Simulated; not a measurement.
# Pb2Au4Zr2S8, a composed functional: a self-consistent calculation at fixed positions

Program: an electronic-structure code (development build), plane waves with its own PAW datasets. The cell is a known structure type with other elements put in, at an estimated volume, with no exact symmetry. It was generated, and needn't be a real material.

## Input

Lengths are in Å, energies in eV and positions fractional. Keys for the starting density, mixing and convergence are left out.

```yaml
crystal:
  lattice:
    - [0.02387121, 7.88557294, -0.23555619]
    - [7.69652916, -3.92032897, 0.21881041]
    - [2.11951652, 0.18937624, -5.80414153]
  atoms:
    - { symbol: Pb, position: [0.615243, 0.00095, 0.747898] }
    - { symbol: Pb, position: [0.377334, 0.992952, 0.258007] }
    - { symbol: Au, position: [0.627806, 0.502073, 0.759491] }
    - { symbol: Au, position: [0.122011, 0.496412, 0.735883] }
    - { symbol: Au, position: [0.376837, 0.508689, 0.227011] }
    - { symbol: Au, position: [0.869181, 0.494999, 0.274957] }
    - { symbol: Zr, position: [0.124805, 0.998919, 0.744447] }
    - { symbol: Zr, position: [0.883544, 0.997837, 0.243243] }
    - { symbol: S, position: [0.213819, 0.195893, 0.00274] }
    - { symbol: S, position: [0.996799, 0.811937, 0.496325] }
    - { symbol: S, position: [0.803573, 0.802935, 0.014733] }
    - { symbol: S, position: [0.990515, 0.200021, 0.505026] }
    - { symbol: S, position: [0.449208, 0.217147, 0.531037] }
    - { symbol: S, position: [0.230243, 0.788838, 0.975676] }
    - { symbol: S, position: [0.5633, 0.787588, 0.465183] }
    - { symbol: S, position: [0.757839, 0.213113, 0.042371] }
kpoints:
  mp_grid: { grid: [3, 3, 3], shift: [0.5, 0.0, 0.5] }
magnetization:
  spin_polarized: false
scf:
  occupations: { method: cold, width: 0.0164 }
  lower_state_search: "off"
hamiltonian:
  pseudopotentials: { kind: paw }
  xc:
    exchange: { pbe: { weight: 1.0, kappa: 0.79, mu: 0.1779 } }
    correlation: { pbe: { weight: 1.0, beta: 0.0874 } }
basis:
  ecutwfc: 420
```

## Result

- Free energy: -91361.0986 eV per cell, -5710.0687 eV per atom (its zero depends on the PAW datasets)
- Energy extrapolated to zero smearing: -91361.0983 eV per cell
- Valence electrons: 176
- k-points at the start of the run: 14
- Spin: not polarised

Electrons near each atom are the smooth valence density's integral over a sphere (radii in Å: Pb 1.40, Au 1.40, Zr 1.40, S 1.32). The spheres may overlap, only waves up to 11 Å⁻¹ are summed, and the values aren't ionic charges.

| Atom | Electrons |
|---|---|
| Pb 1 | 11.96 |
| Pb 2 | 11.99 |
| Au 3 | 17.50 |
| Au 4 | 17.49 |
| Au 5 | 17.49 |
| Au 6 | 17.50 |
| Zr 7 | 10.25 |
| Zr 8 | 10.33 |
| S 9 | 5.37 |
| S 10 | 5.43 |
| S 11 | 5.42 |
| S 12 | 5.31 |
| S 13 | 5.31 |
| S 14 | 5.29 |
| S 15 | 5.32 |
| S 16 | 5.25 |

Long-wave Fourier components of the smooth valence density, as its integral over the cell times exp(-iG·r), in electrons:

| h k l | d, Å | Re | Im |
|---|---|---|---|
| 0 1 0 | 7.275 | -12.4 | 0.72 |
| 1 -1 0 | 6.969 | 1.52 | -0.96 |
| 1 0 0 | 6.882 | 1.36 | 0.89 |
| 0 0 1 | 5.823 | -1.35 | -0.85 |
| 0 1 1 | 5.525 | 1.78 | -0.12 |
| 1 0 1 | 4.992 | -1.35 | -1.65 |
| 1 -1 -1 | 4.717 | 1.47 | 1.52 |
| 1 -1 1 | 4.256 | 2.40 | 1.19 |
| 1 -2 0 | 4.157 | -1.69 | -3.10 |
| 1 1 0 | 4.102 | -1.83 | -2.08 |
| 1 0 -1 | 4.046 | -2.11 | -1.94 |
| 1 1 1 | 3.990 | 3.69 | -0.23 |
| 0 1 -1 | 3.953 | -1.38 | 0.94 |
| 2 -1 0 | 3.937 | 1.34 | 0.07 |

This state isn't known to be the ground state.
